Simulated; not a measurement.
# PtSnHf, PBEsol: a self-consistent calculation at fixed positions

Program: an electronic-structure code (development build), plane waves with its own PAW datasets. The cell is strained, with displaced atoms. It was generated, and needn't be a real material.

## Input

Lengths are in Å, energies in eV and positions fractional. Keys for the starting density, mixing and convergence are left out.

```yaml
crystal:
  lattice:
    - [0.033787, 3.215544, 3.239523]
    - [3.23686, 0.031184, 3.242127]
    - [3.247138, 3.228426, 0.020906]
  atoms:
    - { symbol: Pt, position: [0.48848, 0.518967, 0.523105] }
    - { symbol: Sn, position: [0.011286, 0.900145, 0.072214] }
    - { symbol: Hf, position: [0.299509, 0.254826, 0.276252] }
kpoints:
  mp_grid: { grid: [5, 5, 5], shift: [0.0, 0.0, 0.5] }
magnetization:
  spin_polarized: false
scf:
  occupations: { method: fermi_dirac }
  lower_state_search: "off"
hamiltonian:
  pseudopotentials: { kind: paw }
  xc: pbesol
basis:
  ecutwfc: 420
```

## Result

- Free energy: -33931.1542 eV per cell, -11310.3847 eV per atom (its zero depends on the PAW datasets)
- Energy extrapolated to zero smearing: -33931.1242 eV per cell
- Valence electrons: 58
- k-points at the start of the run: 63
- Spin: not polarised

Electrons near each atom are the smooth valence density's integral over a sphere (radii in Å: Pt 1.40, Sn 1.40, Hf 1.40). The spheres may overlap, only waves up to 11 Å⁻¹ are summed, and the values aren't ionic charges.

| Atom | Electrons |
|---|---|
| Pt 1 | 17.00 |
| Sn 2 | 12.58 |
| Hf 3 | 24.27 |

Long-wave Fourier components of the smooth valence density, as the integral over the cell of the density times exp(-iG·r), in electrons:

| h k l | d, Å | Re | Im |
|---|---|---|---|
| 1 1 1 | 3.752 | 6.51 | 20.6 |
| 0 0 1 | 3.720 | -7.27 | -21.7 |
| 0 1 0 | 3.704 | -5.64 | -12.4 |
| 1 0 0 | 3.700 | -9.23 | -20.2 |
| 1 1 0 | 3.230 | 1.75 | 10.2 |
| 0 1 1 | 3.225 | 1.82 | 2.01 |
| 1 0 1 | 3.206 | 2.80 | 3.20 |
| 1 2 1 | 2.291 | 24.1 | -5.43 |
| 1 1 2 | 2.289 | 24.3 | -13.5 |
| 2 1 1 | 2.282 | 23.5 | -10.9 |
| 1 0 -1 | 2.274 | 27.1 | 1.94 |
| 0 1 -1 | 2.269 | 24.3 | 7.43 |
| 1 -1 0 | 2.258 | 25.3 | -6.21 |
| 1 2 2 | 1.956 | -8.17 | -4.92 |

This state isn't known to be the ground state.
